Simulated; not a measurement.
# EuCl2, PBE +U with spin-orbit coupling: a self-consistent calculation at fixed positions

Program: an electronic-structure code (development build), plane waves with its own PAW datasets. The cell is a known structure type with other elements put in, at an estimated volume. It was generated, and needn't be a real material.

## Input

Lengths are in Å, energies in eV and positions fractional. Keys for the starting density, mixing and convergence are left out.

```yaml
crystal:
  lattice:
    - [0.0, 3.48987091, 3.48987091]
    - [3.48987091, 0.0, 3.48987091]
    - [3.48987091, 3.48987091, 0.0]
  atoms:
    - { symbol: Eu, position: [0.0, 0.0, 0.0] }
    - { symbol: Cl, position: [0.25, 0.25, 0.25] }
    - { symbol: Cl, position: [0.75, 0.75, 0.75] }
kpoints:
  mp_grid: { grid: [5, 5, 5], shift: [0.0, 0.0, 0.0] }
magnetization:
  noncollinear: true
  spin_orbit: true
scf:
  occupations: { method: fermi_dirac, width: 0.0387 }
hamiltonian:
  pseudopotentials: { kind: paw_fr }
  xc: pbe
  hubbard:
    projectors: all-electron-ortho-atomic
    sites: [{ species: Eu, l: f, u_eff: 5.1 }]
basis:
  ecutwfc: 420
```

## Result

- Free energy: -10934.1310 eV per cell, -3644.7103 eV per atom (its zero depends on the PAW datasets)
- Energy extrapolated to zero smearing: -10934.1043 eV per cell
- Valence electrons: 31
- k-points at the start of the run: 63 (the crystal's symmetry wasn't imposed)
- Spin: spinor wavefunctions, with every site's spin moment under 0.01 μB

Electrons near each atom are the smooth valence density's integral over a sphere (radii in Å: Eu 1.40, Cl 1.28). The spheres may overlap, only waves up to 11 Å⁻¹ are summed, and the values aren't ionic charges.

| Atom | Electrons |
|---|---|
| Eu 1 | 14.70 |
| Cl 2 | 6.25 |
| Cl 3 | 6.25 |

Eigenvalues of the Hubbard occupation matrices (spin and orbital together):

- Eu 1 4f: 0.00 0.00 0.00 0.00 0.00 0.00 0.42 0.42 1.00 1.00 1.00 1.00 1.00 1.00

Long-wave Fourier components of the smooth valence density, as the integral over the cell of the density times exp(-iG·r), in electrons:

| h k l | d, Å | Re | Im |
|---|---|---|---|
| 0 0 1 | 4.030 | 11.9 | 0.00 |
| 0 1 0 | 4.030 | 11.9 | 0.00 |
| 1 0 0 | 4.030 | 11.9 | 0.00 |
| 1 1 1 | 4.030 | 12.0 | 0.00 |
| 0 1 1 | 3.490 | 2.39 | 0.00 |
| 1 0 1 | 3.490 | 2.39 | 0.00 |
| 1 1 0 | 3.490 | 2.39 | 0.00 |
| 1 2 1 | 2.468 | 13.1 | 0.00 |
| 2 1 1 | 2.468 | 13.1 | 0.00 |
| 0 1 -1 | 2.468 | 13.1 | 0.00 |
| 1 0 -1 | 2.468 | 13.1 | 0.00 |
| 1 1 2 | 2.468 | 13.1 | 0.00 |
| 1 -1 0 | 2.468 | 13.1 | 0.00 |
| 0 1 2 | 2.104 | 6.53 | 0.00 |

A later search on this cell and these settings reached a lower state, so the state above isn't the ground state.
